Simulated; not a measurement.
# FeHf2, LDA: a self-consistent calculation at fixed positions

Program: an electronic-structure code (development build), plane waves with its own PAW datasets. The cell is a known structure type with other elements put in, at an estimated volume. It was generated, and needn't be a real material.

## Input

Lengths are in Å, energies in eV and positions fractional. Keys for the starting density, mixing and convergence are left out.

```yaml
crystal:
  lattice:
    - [0.0, 3.24223698, 0.0]
    - [3.24223698, 0.0, 0.0]
    - [1.621119, 1.621119, -5.51559295]
  atoms:
    - { symbol: Fe, position: [0.0, 0.0, 0.0] }
    - { symbol: Hf, position: [0.33, 0.33, 0.34] }
    - { symbol: Hf, position: [0.67, 0.67, 0.66] }
kpoints:
  mp_grid: { grid: [6, 6, 3], shift: [0.5, 0.5, 0.5] }
magnetization:
  spin_polarized: false
scf:
  occupations: { method: fermi_dirac }
  lower_state_search: "off"
hamiltonian:
  pseudopotentials: { kind: paw }
  xc: lda
basis:
  ecutwfc: 420
```

## Result

- Free energy: -35372.7744 eV per cell, -11790.9248 eV per atom (its zero depends on the PAW datasets)
- Energy extrapolated to zero smearing: -35372.6990 eV per cell
- Valence electrons: 68
- k-points at the start of the run: 33
- Spin: not polarised

Electrons near each atom are the smooth valence density's integral over a sphere (radii in Å: Fe 1.40, Hf 1.40). The spheres may overlap, only waves up to 11 Å⁻¹ are summed, and the values aren't ionic charges.

| Atom | Electrons |
|---|---|
| Fe 1 | 15.41 |
| Hf 2 | 24.12 |
| Hf 3 | 24.12 |

Long-wave Fourier components of the smooth valence density, as the integral over the cell of the density times exp(-iG·r), in electrons:

| h k l | d, Å | Re | Im |
|---|---|---|---|
| 0 0 1 | 5.516 | -9.99 | 0.00 |
| 0 1 0 | 3.111 | -5.44 | 0.00 |
| 1 0 0 | 3.111 | -5.44 | 0.00 |
| 0 1 1 | 3.111 | -5.45 | 0.00 |
| 1 0 1 | 3.111 | -5.45 | 0.00 |
| 0 0 2 | 2.758 | -3.04 | 0.00 |
| 0 1 -1 | 2.432 | 39.4 | 0.00 |
| 1 0 -1 | 2.432 | 39.4 | 0.00 |
| 0 1 2 | 2.432 | 39.4 | 0.00 |
| 1 0 2 | 2.432 | 39.4 | 0.00 |
| 1 1 1 | 2.293 | 37.4 | 0.00 |
| 1 -1 0 | 2.293 | 37.4 | 0.00 |
| 1 1 0 | 2.117 | -4.99 | 0.00 |
| 1 1 2 | 2.117 | -4.99 | 0.00 |

This state isn't known to be the ground state. Spin polarisation was switched off, and a magnetic state may lie much lower.
